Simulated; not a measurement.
# Ir2Nb2, a composed functional: a self-consistent calculation at fixed positions

Program: an electronic-structure code (development build), plane waves with its own PAW datasets. The cell is strained, with displaced atoms. It was generated, and needn't be a real material.

## Input

Lengths are in Å, energies in eV and positions fractional. Keys for the starting density, mixing and convergence are left out.

```yaml
crystal:
  lattice:
    - [4.195977, 0.02282, 0.008363]
    - [0.02282, 4.154419, 0.017965]
    - [0.00801, 0.017207, 3.878953]
  atoms:
    - { symbol: Ir, position: [0.50365, 0.528738, 0.980156] }
    - { symbol: Ir, position: [0.000131, 0.956701, 0.026413] }
    - { symbol: Nb, position: [0.058524, 0.456277, 0.463137] }
    - { symbol: Nb, position: [0.504163, 0.913542, 0.472121] }
kpoints:
  mp_grid: { grid: [3, 3, 3], shift: [0, 0, 0] }
magnetization:
  spin_polarized: false
scf:
  occupations: { method: gaussian, width: 0.0563 }
hamiltonian:
  pseudopotentials: { kind: paw }
  xc: { exchange: pbe, correlation: pbe, exx: { coeff: 0.178 } }
basis:
  ecutwfc: 420
```

## Result

The hybrid ran on the mesh above. Its free energy and density were then corrected to a 4×4×5 mesh, by adding the change that a PBE run showed between the two meshes.

- Free energy: -32976.9526 eV per cell, -8244.2382 eV per atom (its zero depends on the PAW datasets)
- Valence electrons: 60
- k-points at the start of the run: 14
- Spin: not polarised

Electrons near each atom are the smooth valence density's integral over a sphere (radii in Å: Ir 1.40, Nb 1.40). The spheres may overlap, only waves up to 11 Å⁻¹ are summed, and the values aren't ionic charges.

| Atom | Electrons |
|---|---|
| Ir 1 | 16.21 |
| Ir 2 | 16.10 |
| Nb 3 | 11.42 |
| Nb 4 | 11.58 |

Long-wave Fourier components of the smooth valence density, as its integral over the cell times exp(-iG·r), in electrons:

| h k l | d, Å | Re | Im |
|---|---|---|---|
| 1 0 0 | 4.196 | -0.61 | -2.77 |
| 0 1 0 | 4.154 | -1.22 | 7.98 |
| 0 0 1 | 3.879 | 7.35 | -4.02 |
| 1 1 0 | 2.968 | 6.78 | -2.06 |
| 1 -1 0 | 2.936 | 8.25 | 6.48 |
| 1 0 1 | 2.854 | -0.09 | -0.75 |
| 0 1 1 | 2.848 | 0.76 | 0.37 |
| 1 0 -1 | 2.843 | 0.99 | 5.28 |
| 0 1 -1 | 2.823 | -0.04 | 4.78 |
| 1 1 1 | 2.368 | 23.4 | 4.00 |
| 1 1 -1 | 2.347 | 22.7 | 0.82 |
| 1 -1 -1 | 2.345 | 21.2 | -7.51 |
| 1 -1 1 | 2.337 | 22.5 | -4.84 |
| 2 0 0 | 2.098 | 19.3 | -3.15 |

This state isn't known to be the ground state.
